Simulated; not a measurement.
# CuO2Ca2Cl2, PBE +U: a self-consistent calculation at fixed positions

Program: an electronic-structure code (development build), plane waves with its own PAW datasets. The cell is a known structure type with other elements put in, then strained and with its atoms displaced. It was generated, and needn't be a real material.

## Input

Lengths are in Å, energies in eV and positions fractional. Keys for the starting density, mixing and convergence are left out.

```yaml
crystal:
  lattice:
    - [-0.002131, 3.834776, -0.004049]
    - [3.811777, -0.002131, -0.030321]
    - [1.972365, 1.925342, -8.544343]
  atoms:
    - { symbol: Cu, position: [0.965134, 0.9822, 0.002071], spin: 5.0 }
    - { symbol: O, position: [0.524557, 0.973652, 0.99235], spin: 0.6 }
    - { symbol: O, position: [0.99974, 0.500236, 0.008231], spin: 0.6 }
    - { symbol: Ca, position: [0.43181, 0.415325, 0.182557], spin: 0.6 }
    - { symbol: Ca, position: [0.624156, 0.605164, 0.823047], spin: 0.6 }
    - { symbol: Cl, position: [0.145725, 0.170887, 0.670042], spin: 0.6 }
    - { symbol: Cl, position: [0.816984, 0.803293, 0.354567], spin: 0.6 }
kpoints:
  mp_grid: { grid: [5, 5, 2], shift: [0.5, 0.5, 0.0] }
magnetization:
  spin_polarized: true
scf:
  occupations: { method: fermi_dirac }
hamiltonian:
  pseudopotentials: { kind: paw }
  xc: pbe
  hubbard:
    projectors: all-electron-ortho-atomic
    sites: [{ species: Cu, l: d, u_eff: 2.69 }]
    double_counting: amf
basis:
  ecutwfc: 420
```

## Result

- Free energy: -13561.4505 eV per cell, -1937.3501 eV per atom (its zero depends on the PAW datasets)
- Valence electrons: 65
- Spin: collinear
- Total spin moment of the cell: about -0.3 μB

Electrons near each atom are the smooth valence density's integral over a sphere (radii in Å: Cu 1.40, O 0.95, Ca 1.40, Cl 1.28). The spheres may overlap, only waves up to 11 Å⁻¹ are summed, and the values aren't ionic charges. The spin moments are the program's own, from other spheres that don't overlap.

| Atom | Electrons | Spin moment, μB |
|---|---|---|
| Cu 1 | 19.71 | -0.19 |
| O 2 | 5.79 | -0.02 |
| O 3 | 5.73 | -0.02 |
| Ca 4 | 8.47 | 0.00 |
| Ca 5 | 8.52 | 0.00 |
| Cl 6 | 6.23 | 0.00 |
| Cl 7 | 6.20 | 0.00 |

Eigenvalues of the Hubbard occupation matrices (spin up; spin down):

- Cu 1 3d: 0.64 0.97 0.99 0.99 1.00; 0.83 0.97 0.99 0.99 1.00

Long-wave Fourier components of the smooth valence density, as its integral over the cell times exp(-iG·r), in electrons:

| h k l | d, Å | Re | Im |
|---|---|---|---|
| 0 0 1 | 8.526 | 30.5 | 0.16 |
| 0 0 2 | 4.263 | 14.0 | 0.50 |
| 1 0 1 | 3.743 | 8.23 | 5.87 |
| 1 0 0 | 3.740 | 9.40 | 6.71 |
| 0 1 1 | 3.732 | 9.21 | 3.87 |
| 0 1 0 | 3.707 | 8.35 | 3.60 |
| 0 1 2 | 3.189 | 7.93 | 3.44 |
| 1 0 2 | 3.182 | 7.74 | 2.68 |
| 1 0 -1 | 3.176 | 8.76 | 2.85 |
| 0 1 -1 | 3.143 | 8.92 | 0.89 |
| 0 0 3 | 2.842 | 18.4 | -1.53 |
| 1 -1 0 | 2.705 | 21.6 | 1.88 |
| 1 1 1 | 2.702 | 20.4 | 2.39 |
| 1 -1 -1 | 2.586 | 7.31 | 2.21 |

This state isn't known to be the ground state.
